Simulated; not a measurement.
# K4O6Te2, r2SCAN: a self-consistent calculation at fixed positions

Program: an electronic-structure code (development build), plane waves with its own PAW datasets. The cell is strained, with displaced atoms. It was generated, and needn't be a real material.

## Input

Lengths are in Å, energies in eV and positions fractional. Keys for the starting density, mixing and convergence are left out.

```yaml
crystal:
  lattice:
    - [3.112909, 5.407628, 0.016264]
    - [-3.047941, 5.370119, -0.099388]
    - [0.130204, -0.05403, 7.01306]
  atoms:
    - { symbol: K, position: [0.002261, 0.01715, 0.99109] }
    - { symbol: O, position: [0.271736, 0.125591, 0.263022] }
    - { symbol: O, position: [0.671788, 0.237657, 0.244045] }
    - { symbol: O, position: [0.106978, 0.626387, 0.262965] }
    - { symbol: O, position: [0.723531, 0.888818, 0.725265] }
    - { symbol: O, position: [0.402926, 0.729198, 0.718733] }
    - { symbol: O, position: [0.874534, 0.40132, 0.728668] }
    - { symbol: K, position: [0.348727, 0.304584, 0.621919] }
    - { symbol: K, position: [0.672494, 0.665751, 0.378142] }
    - { symbol: Te, position: [0.340201, 0.350851, 0.134256] }
    - { symbol: Te, position: [0.682488, 0.653509, 0.863272] }
    - { symbol: K, position: [0.014879, 0.985943, 0.505311] }
kpoints:
  mp_grid: { grid: [4, 4, 3], shift: [0.5, 0.0, 0.5] }
magnetization:
  spin_polarized: false
scf:
  occupations: { method: cold, width: 0.0695 }
  lower_state_search: "off"
hamiltonian:
  pseudopotentials: { kind: paw }
  xc: r2scan
basis:
  ecutwfc: 500
```

## Result

- Free energy: -23573.4151 eV per cell, -1964.4513 eV per atom (its zero depends on the PAW datasets)
- Energy extrapolated to zero smearing: -23573.4151 eV per cell
- Valence electrons: 104
- k-points at the start of the run: 24
- Spin: not polarised

Electrons near each atom are the smooth valence density's integral over a sphere (radii in Å: K 1.40, O 0.95, Te 1.40). The spheres may overlap, only waves up to 11 Å⁻¹ are summed, and the values aren't ionic charges.

| Atom | Electrons |
|---|---|
| K 1 | 7.88 |
| O 2 | 5.69 |
| O 3 | 5.64 |
| O 4 | 5.78 |
| O 5 | 5.72 |
| O 6 | 5.73 |
| O 7 | 5.95 |
| K 8 | 7.85 |
| K 9 | 7.86 |
| Te 10 | 14.82 |
| Te 11 | 15.45 |
| K 12 | 7.89 |

Long-wave Fourier components of the smooth valence density, as the integral over the cell of the density times exp(-iG·r), in electrons:

| h k l | d, Å | Re | Im |
|---|---|---|---|
| 0 0 1 | 7.009 | 3.59 | 0.67 |
| 1 1 0 | 5.388 | -6.58 | -0.99 |
| 1 0 0 | 5.375 | -6.05 | 2.86 |
| 0 1 0 | 5.317 | -7.12 | -0.12 |
| 0 1 -1 | 4.321 | 12.1 | -2.36 |
| 1 0 1 | 4.317 | -19.9 | -0.54 |
| 1 1 -1 | 4.305 | -19.9 | 2.99 |
| 1 1 1 | 4.239 | 17.7 | -1.02 |
| 1 0 -1 | 4.215 | 15.1 | 2.02 |
| 0 1 1 | 4.157 | -21.7 | -2.15 |
| 0 0 2 | 3.504 | -19.7 | -3.32 |
| 2 1 0 | 3.120 | 31.7 | -1.13 |
| 1 2 0 | 3.086 | 30.5 | -0.19 |
| 1 -1 0 | 3.079 | 28.7 | -1.92 |

This state isn't known to be the ground state.
